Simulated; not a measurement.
# I6Bi2Ag2, r2SCAN: a self-consistent calculation at fixed positions

Program: an electronic-structure code (development build), plane waves with its own PAW datasets. The cell is a known structure type with other elements put in, then strained and with its atoms displaced. It was generated, and needn't be a real material.

## Input

Lengths are in Å, energies in eV and positions fractional. Keys for the starting density, mixing and convergence are left out.

```yaml
crystal:
  lattice:
    - [7.425639, 0.004513, 0.069687]
    - [-3.708911, 6.480882, -0.090861]
    - [0.063766, -4.383695, 7.275232]
  atoms:
    - { symbol: I, position: [0.54476, 0.488418, 0.780872] }
    - { symbol: I, position: [0.304574, 0.863436, 0.793409] }
    - { symbol: I, position: [0.938982, 0.230572, 0.78466] }
    - { symbol: I, position: [0.423091, 0.474137, 0.195361] }
    - { symbol: I, position: [0.702112, 0.180527, 0.23808] }
    - { symbol: I, position: [0.042992, 0.751833, 0.243831] }
    - { symbol: Bi, position: [0.350413, 0.695443, 0.039263] }
    - { symbol: Bi, position: [0.679584, 0.310064, 0.982763] }
    - { symbol: Ag, position: [0.101489, 0.232166, 0.385497] }
    - { symbol: Ag, position: [0.883435, 0.744496, 0.622289] }
kpoints:
  mp_grid: { grid: [3, 3, 3], shift: [0.5, 0.5, 0.5] }
magnetization:
  spin_polarized: false
scf:
  occupations: { method: fermi_dirac }
  lower_state_search: "off"
hamiltonian:
  pseudopotentials: { kind: paw }
  xc: r2scan
basis:
  ecutwfc: 500
```

## Result

- Free energy: -85194.8914 eV per cell, -8519.4891 eV per atom (its zero depends on the PAW datasets)
- Energy extrapolated to zero smearing: -85194.8094 eV per cell
- Valence electrons: 170
- k-points at the start of the run: 14
- Spin: not polarised

Electrons near each atom are the smooth valence density's integral over a sphere (radii in Å: I 1.40, Bi 1.40, Ag 1.40). The spheres may overlap, only waves up to 11 Å⁻¹ are summed, and the values aren't ionic charges.

| Atom | Electrons |
|---|---|
| I 1 | 15.14 |
| I 2 | 15.20 |
| I 3 | 15.21 |
| I 4 | 15.19 |
| I 5 | 15.19 |
| I 6 | 15.19 |
| Bi 7 | 12.90 |
| Bi 8 | 13.04 |
| Ag 9 | 17.86 |
| Ag 10 | 17.87 |

Long-wave Fourier components of the smooth valence density, as its integral over the cell times exp(-iG·r), in electrons:

| h k l | d, Å | Re | Im |
|---|---|---|---|
| 0 0 1 | 7.236 | 17.1 | -1.38 |
| 0 1 -1 | 6.241 | 1.22 | -4.04 |
| 1 0 0 | 6.193 | 5.00 | 1.42 |
| 1 -1 0 | 6.132 | -0.93 | -3.22 |
| 1 -1 1 | 5.599 | -20.3 | 5.06 |
| 1 0 -1 | 5.525 | -25.6 | -0.37 |
| 0 1 0 | 5.524 | -18.2 | -5.09 |
| 0 1 -2 | 4.197 | -34.6 | -8.30 |
| 1 0 1 | 4.168 | -41.6 | -3.71 |
| 1 -1 -1 | 4.100 | -34.0 | 0.18 |
| 1 1 -1 | 3.737 | 7.59 | -0.41 |
| 1 -2 1 | 3.733 | 17.7 | -8.38 |
| 2 -1 0 | 3.712 | 17.8 | -4.68 |
| 1 -1 2 | 3.642 | -17.0 | -1.15 |

This state isn't known to be the ground state.
